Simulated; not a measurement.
# Ba3P3Na3, PBE: a self-consistent calculation at fixed positions

Program: an electronic-structure code (development build), plane waves with its own PAW datasets. The cell is strained, with displaced atoms. It was generated, and needn't be a real material.

## Input

Lengths are in Å, energies in eV and positions fractional. Keys for the starting density, mixing and convergence are left out.

```yaml
crystal:
  lattice:
    - [3.970202, 6.913491, 0.058848]
    - [-3.692048, 6.752899, -0.014098]
    - [0.042959, 0.015215, 4.485919]
  atoms:
    - { symbol: Ba, position: [0.594543, 0.415749, 0.506385] }
    - { symbol: Ba, position: [0.41526, 0.991528, 0.465826] }
    - { symbol: Ba, position: [0.015699, 0.561629, 0.522115] }
    - { symbol: P, position: [0.341385, 0.360818, 0.074993] }
    - { symbol: P, position: [0.632246, 0.671393, 0.996954] }
    - { symbol: Na, position: [0.246619, 0.784041, 0.954491] }
    - { symbol: Na, position: [0.755392, 0.984294, 0.934592] }
    - { symbol: Na, position: [0.002942, 0.243868, 0.953348] }
    - { symbol: P, position: [0.018853, 0.018474, 0.514073] }
kpoints:
  mp_grid: { grid: [3, 3, 4], shift: [0.5, 0.5, 0.0] }
magnetization:
  spin_polarized: false
scf:
  occupations: { method: fermi_dirac }
  lower_state_search: "off"
hamiltonian:
  pseudopotentials: { kind: paw }
  xc: pbe
basis:
  ecutwfc: 420
```

## Result

- Free energy: -24580.7972 eV per cell, -2731.1997 eV per atom (its zero depends on the PAW datasets)
- Energy extrapolated to zero smearing: -24580.7968 eV per cell
- Valence electrons: 72
- k-points at the start of the run: 19
- Spin: not polarised

Electrons near each atom are the smooth valence density's integral over a sphere (radii in Å: Ba 1.40, P 1.39, Na 1.40). The spheres may overlap, only waves up to 11 Å⁻¹ are summed, and the values aren't ionic charges.

| Atom | Electrons |
|---|---|
| Ba 1 | 7.46 |
| Ba 2 | 7.46 |
| Ba 3 | 7.41 |
| P 4 | 4.45 |
| P 5 | 4.49 |
| Na 6 | 8.45 |
| Na 7 | 8.32 |
| Na 8 | 8.43 |
| P 9 | 4.43 |

Long-wave Fourier components of the smooth valence density, as the integral over the cell of the density times exp(-iG·r), in electrons:

| h k l | d, Å | Re | Im |
|---|---|---|---|
| 1 1 0 | 6.829 | 3.66 | -3.78 |
| 1 0 0 | 6.799 | 2.24 | -1.50 |
| 0 1 0 | 6.564 | 3.62 | 0.03 |
| 0 0 1 | 4.485 | 7.23 | 5.96 |
| 2 1 0 | 3.986 | -6.02 | -4.76 |
| 1 2 0 | 3.844 | -2.45 | 2.70 |
| 1 -1 0 | 3.828 | -4.06 | 5.61 |
| 1 0 1 | 3.779 | 2.07 | 4.59 |
| 1 1 1 | 3.759 | 5.51 | 2.40 |
| 1 1 -1 | 3.739 | 5.33 | -3.46 |
| 0 1 -1 | 3.726 | 7.76 | -0.82 |
| 1 0 -1 | 3.710 | 7.09 | -4.47 |
| 0 1 1 | 3.681 | 5.25 | 4.40 |
| 2 2 0 | 3.414 | -0.80 | -4.88 |

This state isn't known to be the ground state.
